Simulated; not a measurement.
# C6N2Br2, PBE: a self-consistent calculation at fixed positions

Program: an electronic-structure code (development build), plane waves with its own PAW datasets. The cell is strained, with displaced atoms. It was generated, and needn't be a real material. It carries a charge of +2 e.

## Input

Lengths are in Å, energies in eV and positions fractional. Keys for the starting density, mixing and convergence are left out.

```yaml
crystal:
  lattice:
    - [5.066473, 0.054455, 0.012975]
    - [0.06598, 5.895317, 0.078796]
    - [-0.600711, 0.072158, 6.000984]
  atoms:
    - { symbol: C, position: [0.069812, 0.225763, 0.742006] }
    - { symbol: C, position: [0.959726, 0.736702, 0.269808] }
    - { symbol: C, position: [0.88539, 0.222458, 0.882915] }
    - { symbol: C, position: [0.088588, 0.749754, 0.102571] }
    - { symbol: C, position: [0.687289, 0.237613, 0.032907] }
    - { symbol: C, position: [0.26667, 0.755551, 0.951766] }
    - { symbol: "N", position: [0.562447, 0.259848, 0.189651] }
    - { symbol: "N", position: [0.422848, 0.753006, 0.831008] }
    - { symbol: Br, position: [0.285155, 0.213883, 0.539757] }
    - { symbol: Br, position: [0.759373, 0.736242, 0.481978] }
kpoints:
  mp_grid: { grid: [4, 3, 3], shift: [0.5, 0.0, 0.5] }
magnetization:
  spin_polarized: false
scf:
  occupations: { method: fermi_dirac }
  lower_state_search: "off"
hamiltonian:
  pseudopotentials: { kind: paw }
  xc: pbe
total_charge: 2
basis:
  ecutwfc: 420
```

## Result

- Free energy: -7833.0888 eV per cell, -783.3089 eV per atom (its zero depends on the PAW datasets)
- Energy extrapolated to zero smearing: -7832.9676 eV per cell
- Valence electrons: 46
- k-points at the start of the run: 18
- Spin: not polarised

Electrons near each atom are the smooth valence density's integral over a sphere (radii in Å: C 1.06, N 1.02, Br 1.40). The spheres may overlap, only waves up to 11 Å⁻¹ are summed, and the values aren't ionic charges.

| Atom | Electrons |
|---|---|
| C 1 | 4.14 |
| C 2 | 4.32 |
| C 3 | 4.21 |
| C 4 | 4.53 |
| C 5 | 4.71 |
| C 6 | 5.13 |
| N 7 | 5.06 |
| N 8 | 5.25 |
| Br 9 | 6.13 |
| Br 10 | 6.14 |

Long-wave Fourier components of the smooth valence density, as the integral over the cell of the density times exp(-iG·r), in electrons:

| h k l | d, Å | Re | Im |
|---|---|---|---|
| 0 0 1 | 6.001 | 4.44 | 1.02 |
| 0 1 0 | 5.893 | 1.70 | 0.29 |
| 1 0 0 | 5.041 | 0.89 | -0.64 |
| 0 1 1 | 4.261 | 2.23 | 1.86 |
| 0 1 -1 | 4.150 | -2.01 | -1.31 |
| 1 0 -1 | 4.060 | -6.36 | -0.53 |
| 1 1 0 | 3.878 | 2.79 | 1.30 |
| 1 -1 0 | 3.785 | -2.05 | -3.45 |
| 1 0 1 | 3.687 | 4.41 | -0.50 |
| 1 1 -1 | 3.346 | 1.45 | 0.43 |
| 1 -1 -1 | 3.340 | -0.89 | 1.05 |
| 1 1 1 | 3.175 | 26.3 | 1.18 |
| 1 -1 1 | 3.079 | -24.7 | 1.85 |
| 0 0 2 | 3.001 | 1.00 | 0.56 |

This state isn't known to be the ground state.
